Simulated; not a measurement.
# Sr2FCdO6, r2SCAN: a self-consistent calculation at fixed positions

Program: an electronic-structure code (development build), plane waves with its own PAW datasets. The cell is a known structure type with other elements put in, at an estimated volume, with no exact symmetry. It was generated, and needn't be a real material.

## Input

Lengths are in Å, energies in eV and positions fractional. Keys for the starting density, mixing and convergence are left out.

```yaml
crystal:
  lattice:
    - [-0.06668558, 5.53988993, -0.01525298]
    - [5.51041554, -0.06705832, -0.02491492]
    - [2.73769923, 2.74665095, -3.97238083]
  atoms:
    - { symbol: Sr, position: [0.241595, 0.746396, 0.505002] }
    - { symbol: Sr, position: [0.756416, 0.255349, 0.488254] }
    - { symbol: F, position: [0.997825, 0.993389, 0.001469] }
    - { symbol: Cd, position: [0.496264, 0.495319, 0.004485] }
    - { symbol: O, position: [0.244178, 0.230499, 0.51815] }
    - { symbol: O, position: [0.748556, 0.760332, 0.490718] }
    - { symbol: O, position: [0.203476, 0.262676, 0.025083] }
    - { symbol: O, position: [0.797021, 0.729412, 0.984384] }
    - { symbol: O, position: [0.271056, 0.784415, 0.994786] }
    - { symbol: O, position: [0.718059, 0.207565, 0.023292] }
kpoints:
  mp_grid: { grid: [4, 4, 5], shift: [0.5, 0.0, 0.5] }
magnetization:
  spin_polarized: false
scf:
  occupations: { method: fermi_dirac }
  lower_state_search: "off"
hamiltonian:
  pseudopotentials: { kind: paw }
  xc: r2scan
basis:
  ecutwfc: 500
```

## Result

- Free energy: -19588.1124 eV per cell, -1958.8112 eV per atom (its zero depends on the PAW datasets)
- Energy extrapolated to zero smearing: -19588.0085 eV per cell
- Valence electrons: 83
- k-points at the start of the run: 40
- Spin: not polarised

Electrons near each atom are the smooth valence density's integral over a sphere (radii in Å: Sr 1.40, F 0.96, Cd 1.40, O 0.95). The spheres may overlap, only waves up to 11 Å⁻¹ are summed, and the values aren't ionic charges.

| Atom | Electrons |
|---|---|
| Sr 1 | 8.04 |
| Sr 2 | 8.04 |
| F 3 | 6.46 |
| Cd 4 | 19.62 |
| O 5 | 5.51 |
| O 6 | 5.50 |
| O 7 | 5.53 |
| O 8 | 5.52 |
| O 9 | 5.50 |
| O 10 | 5.51 |

Long-wave Fourier components of the smooth valence density, as its integral over the cell times exp(-iG·r), in electrons:

| h k l | d, Å | Re | Im |
|---|---|---|---|
| 1 0 1 | 4.548 | -8.43 | 0.06 |
| 0 1 1 | 4.538 | -11.5 | 0.12 |
| 1 0 0 | 4.524 | -8.11 | -0.36 |
| 0 1 0 | 4.501 | -8.12 | -0.17 |
| 1 -1 0 | 3.954 | 18.4 | -0.79 |
| 0 0 1 | 3.952 | 19.1 | -1.35 |
| 1 1 1 | 3.859 | 18.6 | 0.71 |
| 1 -1 -1 | 2.799 | 16.5 | -0.60 |
| 1 -1 1 | 2.792 | 17.5 | -0.10 |
| 1 1 2 | 2.775 | 17.3 | 0.40 |
| 2 0 1 | 2.769 | 18.6 | 0.91 |
| 0 2 1 | 2.755 | 18.4 | 0.96 |
| 1 1 0 | 2.748 | 16.8 | 0.77 |
| 0 1 2 | 2.385 | -8.77 | 0.47 |

This state isn't known to be the ground state.
